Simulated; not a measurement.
# CaMg2F2, a composed functional: a self-consistent calculation at fixed positions

Program: an electronic-structure code (development build), plane waves with its own PAW datasets. The cell is a known structure type with other elements put in, at an estimated volume. It was generated, and needn't be a real material.

## Input

Lengths are in Å, energies in eV and positions fractional. Keys for the starting density, mixing and convergence are left out.

```yaml
crystal:
  lattice:
    - [2.03131, 3.518333, 0.0]
    - [-2.03131, 3.518333, 0.0]
    - [0.0, 0.0, 6.674306]
  atoms:
    - { symbol: Ca, position: [0.0, 0.0, 0.0] }
    - { symbol: Mg, position: [0.3333, 0.3334, 0.6342] }
    - { symbol: Mg, position: [0.6667, 0.6666, 0.3658] }
    - { symbol: F, position: [0.3333, 0.3334, 0.2507] }
    - { symbol: F, position: [0.6667, 0.6666, 0.7493] }
kpoints:
  mp_grid: { grid: [5, 5, 3], shift: [0.0, 0.0, 0.5] }
magnetization:
  spin_polarized: false
scf:
  occupations: { method: methfessel_paxton, width: 0.0356 }
  lower_state_search: "off"
hamiltonian:
  pseudopotentials: { kind: paw }
  xc: { exchange: { rpbe: 0.2, rpw86: 0.8 }, correlation: pbe }
basis:
  ecutwfc: 420
```

## Result

- Free energy: -7327.2322 eV per cell, -1465.4464 eV per atom (its zero depends on the PAW datasets)
- Energy extrapolated to zero smearing: -7327.2324 eV per cell
- Valence electrons: 44
- k-points at the start of the run: 24
- Spin: not polarised

Electrons near each atom are the smooth valence density's integral over a sphere (radii in Å: Ca 1.40, Mg 1.40, F 0.96). The spheres may overlap, only waves up to 11 Å⁻¹ are summed, and the values aren't ionic charges.

| Atom | Electrons |
|---|---|
| Ca 1 | 8.34 |
| Mg 2 | 8.82 |
| Mg 3 | 8.82 |
| F 4 | 6.64 |
| F 5 | 6.64 |

Long-wave Fourier components of the smooth valence density, as its integral over the cell times exp(-iG·r), in electrons:

| h k l | d, Å | Re | Im |
|---|---|---|---|
| 0 0 1 | 6.674 | -3.61 | 0.00 |
| 1 1 0 | 3.518 | -7.12 | 0.00 |
| 1 0 0 | 3.518 | -7.12 | 0.00 |
| 0 1 0 | 3.518 | -7.13 | 0.00 |
| 0 0 2 | 3.337 | -7.13 | 0.00 |
| 1 1 1 | 3.112 | 10.8 | 0.00 |
| 1 1 -1 | 3.112 | 10.1 | 0.00 |
| 1 0 1 | 3.112 | 10.1 | 0.00 |
| 1 0 -1 | 3.112 | 10.8 | 0.00 |
| 0 1 1 | 3.112 | 10.1 | 0.00 |
| 0 1 -1 | 3.112 | 10.8 | 0.00 |
| 1 1 2 | 2.421 | 21.0 | 0.00 |
| 1 1 -2 | 2.421 | -0.77 | 0.00 |
| 1 0 2 | 2.421 | -0.77 | 0.00 |

This state isn't known to be the ground state.
